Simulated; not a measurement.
# Ba4As4Zn2, r2SCAN: a self-consistent calculation at fixed positions

Program: an electronic-structure code (development build), plane waves with its own PAW datasets. The cell is a crystal's, with a point defect. It was generated, and needn't be a real material.

## Input

Lengths are in Å, energies in eV and positions fractional. Keys for the starting density, mixing and convergence are left out.

```yaml
crystal:
  lattice:
    - [0.000117, 0.000362, 6.746588]
    - [6.910576, -3.545888, 3.373224]
    - [6.911161, 3.547255, -3.372984]
  atoms:
    - { symbol: Ba, position: [0.333531, 0.034529, 0.692876] }
    - { symbol: Ba, position: [0.697094, 0.945276, 0.329613] }
    - { symbol: As, position: [0.183491, 0.666807, 0.048445] }
    - { symbol: Ba, position: [0.785684, 0.339765, 0.928557] }
    - { symbol: Ba, position: [0.297891, 0.807357, 0.395759] }
    - { symbol: As, position: [0.680917, 0.20445, 0.593721] }
    - { symbol: As, position: [0.191442, 0.405862, 0.819675] }
    - { symbol: As, position: [0.776174, 0.605525, 0.176499] }
    - { symbol: Zn, position: [0.258649, 0.497571, 0.496653] }
    - { symbol: Zn, position: [0.779301, 0.466422, 0.519617] }
kpoints:
  mp_grid: { grid: [4, 3, 3], shift: [0.5, 0.0, 0.0] }
magnetization:
  spin_polarized: false
scf:
  occupations: { method: fermi_dirac }
  lower_state_search: "off"
hamiltonian:
  pseudopotentials: { kind: paw }
  xc: r2scan
basis:
  ecutwfc: 500
```

## Result

- Free energy: -49968.8426 eV per cell, -4996.8843 eV per atom (its zero depends on the PAW datasets)
- Energy extrapolated to zero smearing: -49968.7264 eV per cell
- Valence electrons: 124
- k-points at the start of the run: 18
- Spin: not polarised

Electrons near each atom are the smooth valence density's integral over a sphere (radii in Å: Ba 1.40, As 1.40, Zn 1.40). The spheres may overlap, only waves up to 11 Å⁻¹ are summed, and the values aren't ionic charges.

| Atom | Electrons |
|---|---|
| Ba 1 | 7.35 |
| Ba 2 | 7.37 |
| As 3 | 13.57 |
| Ba 4 | 7.39 |
| Ba 5 | 7.59 |
| As 6 | 13.99 |
| As 7 | 13.93 |
| As 8 | 13.85 |
| Zn 9 | 11.34 |
| Zn 10 | 11.30 |

Long-wave Fourier components of the smooth valence density, as the integral over the cell of the density times exp(-iG·r), in electrons:

| h k l | d, Å | Re | Im |
|---|---|---|---|
| 0 1 1 | 6.911 | 27.3 | 12.8 |
| 0 0 1 | 6.311 | -13.6 | 3.83 |
| 0 1 0 | 6.310 | -33.8 | -1.35 |
| 1 1 0 | 6.063 | -0.79 | 9.17 |
| 1 0 -1 | 6.063 | 1.28 | -8.93 |
| 1 0 0 | 4.889 | 2.19 | 1.09 |
| 1 1 -1 | 4.888 | -0.39 | -0.14 |
| 1 1 1 | 3.991 | -13.5 | 0.97 |
| 1 0 -2 | 3.991 | -15.8 | -5.40 |
| 1 -1 -1 | 3.991 | 12.9 | 6.66 |
| 1 2 0 | 3.991 | 10.2 | -3.29 |
| 0 1 2 | 3.864 | -15.3 | 2.89 |
| 0 2 1 | 3.863 | -29.8 | -7.08 |
| 1 2 1 | 3.805 | -0.25 | 7.78 |

This state isn't known to be the ground state.
